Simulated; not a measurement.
# Ni2Au, PBE +U: a self-consistent calculation at fixed positions

Program: an electronic-structure code (development build), plane waves with its own PAW datasets. The cell is a known structure type with other elements put in, at an estimated volume. It was generated, and needn't be a real material.

## Input

Lengths are in Å, energies in eV and positions fractional. Keys for the starting density, mixing and convergence are left out.

```yaml
crystal:
  lattice:
    - [0.0, 2.94998758, 0.0]
    - [2.94998758, 0.0, 0.0]
    - [1.47499379, 1.47499379, -5.18411588]
  atoms:
    - { symbol: Ni, position: [0.34, 0.34, 0.32], spin: 2.6 }
    - { symbol: Ni, position: [0.66, 0.66, 0.68], spin: 2.6 }
    - { symbol: Au, position: [0.0, 0.0, 0.0] }
kpoints:
  mp_grid: { grid: [6, 6, 4], shift: [0.0, 0.0, 0.0] }
magnetization:
  spin_polarized: true
  magnetic_field: -44.46
scf:
  occupations: { method: fermi_dirac }
hamiltonian:
  pseudopotentials: { kind: paw }
  xc: pbe
  hubbard:
    projectors: all-electron-ortho-atomic
    sites: [{ species: Ni, l: d, u_eff: 2.98 }]
basis:
  ecutwfc: 420
```

## Result

- Free energy: -24825.5391 eV per cell, -8275.1797 eV per atom (its zero depends on the PAW datasets)
- Energy extrapolated to zero smearing: -24825.5207 eV per cell
- Valence electrons: 55
- k-points at the start of the run: 47
- Spin: collinear
- Total spin moment of the cell: about -2.0 μB

Electrons near each atom are the smooth valence density's integral over a sphere (radii in Å: Ni 1.38, Au 1.40). The spheres may overlap, only waves up to 11 Å⁻¹ are summed, and the values aren't ionic charges. The spin moments are the program's own, from other spheres that don't overlap.

| Atom | Electrons | Spin moment, μB |
|---|---|---|
| Ni 1 | 17.30 | -0.99 |
| Ni 2 | 17.30 | -0.99 |
| Au 3 | 18.03 | -0.04 |

Long-wave Fourier components of the smooth valence density, as its integral over the cell times exp(-iG·r), in electrons:

| h k l | d, Å | Re | Im |
|---|---|---|---|
| 0 0 1 | 5.184 | 2.16 | 0.00 |
| 0 1 0 | 2.837 | -3.01 | 0.00 |
| 0 1 1 | 2.837 | -3.01 | 0.00 |
| 1 0 0 | 2.837 | -3.01 | 0.00 |
| 1 0 1 | 2.837 | -3.01 | 0.00 |
| 0 0 2 | 2.592 | -6.06 | 0.00 |
| 0 1 2 | 2.244 | 31.2 | 0.00 |
| 0 1 -1 | 2.244 | 31.1 | 0.00 |
| 1 0 2 | 2.244 | 31.2 | 0.00 |
| 1 0 -1 | 2.244 | 31.1 | 0.00 |
| 1 1 1 | 2.086 | 29.1 | 0.00 |
| 1 -1 0 | 2.086 | 29.1 | 0.00 |
| 1 1 0 | 1.935 | -2.01 | 0.00 |
| 1 1 2 | 1.935 | -2.03 | 0.00 |

This state isn't known to be the ground state.
